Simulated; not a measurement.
# Ho4Ni4Ga4, r2SCAN: a self-consistent calculation at fixed positions

Program: an electronic-structure code (development build), plane waves with its own PAW datasets. The cell matches entry 1523099 of the Crystallography Open Database, at 1.001 times its volume per atom.

## Input

Lengths are in Å, energies in eV and positions fractional. Keys for the starting density, mixing and convergence are left out.

```yaml
crystal:
  lattice:
    - [6.81412661, 0.0, 0.0]
    - [0.0, 4.27696245, 0.0]
    - [0.0, 0.0, 7.32135935]
  atoms:
    - { symbol: Ho, position: [0.023, 0.25, 0.195] }
    - { symbol: Ho, position: [0.477, 0.75, 0.695] }
    - { symbol: Ho, position: [0.523, 0.25, 0.305] }
    - { symbol: Ho, position: [0.977, 0.75, 0.805] }
    - { symbol: Ni, position: [0.798, 0.25, 0.589] }
    - { symbol: Ni, position: [0.702, 0.75, 0.089] }
    - { symbol: Ni, position: [0.298, 0.25, 0.911] }
    - { symbol: Ni, position: [0.202, 0.75, 0.411] }
    - { symbol: Ga, position: [0.19, 0.25, 0.573] }
    - { symbol: Ga, position: [0.31, 0.75, 0.073] }
    - { symbol: Ga, position: [0.69, 0.25, 0.927] }
    - { symbol: Ga, position: [0.81, 0.75, 0.427] }
kpoints:
  mp_grid: { grid: [3, 4, 3], shift: [0.0, 0.5, 0.5] }
magnetization:
  spin_polarized: false
scf:
  occupations: { method: fermi_dirac, width: 0.0108 }
  lower_state_search: standard
hamiltonian:
  pseudopotentials: { kind: paw }
  xc: r2scan
basis:
  ecutwfc: 500
```

## Result

- Free energy: -83859.9608 eV per cell, -6988.3301 eV per atom (its zero depends on the PAW datasets)
- Energy extrapolated to zero smearing: -83859.9295 eV per cell
- Valence electrons: 208
- k-points at the start of the run: 18 (the crystal's symmetry wasn't imposed)
- Spin: not polarised

Electrons near each atom are the smooth valence density's integral over a sphere (radii in Å: Ho 1.40, Ni 1.38, Ga 1.40). The spheres may overlap, only waves up to 11 Å⁻¹ are summed, and the values aren't ionic charges.

| Atom | Electrons |
|---|---|
| Ho 1 | 18.96 |
| Ho 2 | 18.96 |
| Ho 3 | 18.96 |
| Ho 4 | 18.96 |
| Ni 5 | 17.77 |
| Ni 6 | 17.77 |
| Ni 7 | 17.77 |
| Ni 8 | 17.77 |
| Ga 9 | 12.31 |
| Ga 10 | 12.31 |
| Ga 11 | 12.31 |
| Ga 12 | 12.31 |

Long-wave Fourier components of the smooth valence density, as its integral over the cell times exp(-iG·r), in electrons:

| h k l | d, Å | Re | Im |
|---|---|---|---|
| 1 0 1 | 4.988 | -7.75 | 0.00 |
| 1 0 -1 | 4.988 | -7.75 | 0.00 |
| 0 1 1 | 3.693 | -8.21 | 0.00 |
| 0 1 -1 | 3.693 | 8.21 | 0.00 |
| 0 0 2 | 3.661 | 3.35 | 0.00 |
| 2 0 0 | 3.407 | -20.1 | 0.00 |
| 1 1 1 | 3.247 | -17.0 | 0.00 |
| 1 1 -1 | 3.247 | -17.0 | 0.00 |
| 1 -1 1 | 3.247 | 17.0 | 0.00 |
| 1 -1 -1 | 3.247 | 17.0 | 0.00 |
| 1 0 2 | 3.225 | 15.4 | 0.00 |
| 1 0 -2 | 3.225 | -15.4 | 0.00 |
| 2 0 1 | 3.089 | -20.2 | 0.00 |
| 2 0 -1 | 3.089 | 20.2 | 0.00 |

This state isn't known to be the ground state.
